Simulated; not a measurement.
# NiRu, PBE: a self-consistent calculation at fixed positions

Program: an electronic-structure code (development build), plane waves with its own PAW datasets. The cell is a known structure type with other elements put in, then strained and with its atoms displaced. It was generated, and needn't be a real material.

## Input

Lengths are in Å, energies in eV and positions fractional. Keys for the starting density, mixing and convergence are left out.

```yaml
crystal:
  lattice:
    - [2.589123, -0.060779, -0.008937]
    - [-0.060779, 2.800138, -0.109026]
    - [-0.008937, -0.109026, 2.713742]
  atoms:
    - { symbol: Ni, position: [0.50196, 0.461378, 0.463194] }
    - { symbol: Ru, position: [0.015158, 0.893139, 0.033831] }
kpoints:
  mp_grid: { grid: [7, 6, 7], shift: [0.5, 0.5, 0.0] }
magnetization:
  spin_polarized: false
scf:
  occupations: { method: fermi_dirac }
  lower_state_search: "off"
hamiltonian:
  pseudopotentials: { kind: paw }
  xc: pbe
basis:
  ecutwfc: 420
```

## Result

- Free energy: -11715.7953 eV per cell, -5857.8977 eV per atom (its zero depends on the PAW datasets)
- Energy extrapolated to zero smearing: -11715.7616 eV per cell
- Valence electrons: 34
- k-points at the start of the run: 147
- Spin: not polarised

Electrons near each atom are the smooth valence density's integral over a sphere (radii in Å: Ni 1.38, Ru 1.40). The spheres may overlap, only waves up to 11 Å⁻¹ are summed, and the values aren't ionic charges.

| Atom | Electrons |
|---|---|
| Ni 1 | 19.41 |
| Ru 2 | 16.25 |

Long-wave Fourier components of the smooth valence density, as its integral over the cell times exp(-iG·r), in electrons:

| h k l | d, Å | Re | Im |
|---|---|---|---|
| 0 1 0 | 2.791 | -5.70 | 2.47 |
| 0 0 1 | 2.707 | -4.03 | -4.82 |
| 1 0 0 | 2.587 | -4.32 | -0.64 |
| 0 1 -1 | 2.025 | 14.3 | 4.66 |
| 1 -1 0 | 1.942 | 13.8 | -6.36 |
| 1 0 -1 | 1.879 | 14.7 | -1.79 |
| 0 1 1 | 1.871 | 13.3 | 6.75 |
| 1 0 1 | 1.862 | 14.4 | 0.60 |
| 1 1 0 | 1.856 | 13.7 | 4.96 |
| 1 -1 1 | 1.615 | -6.39 | -2.90 |
| 1 1 -1 | 1.575 | -5.76 | 2.49 |
| 1 -1 -1 | 1.543 | -4.27 | 2.01 |
| 1 1 1 | 1.490 | -4.06 | -2.34 |
| 0 2 0 | 1.396 | 6.83 | 5.73 |

This state isn't known to be the ground state.
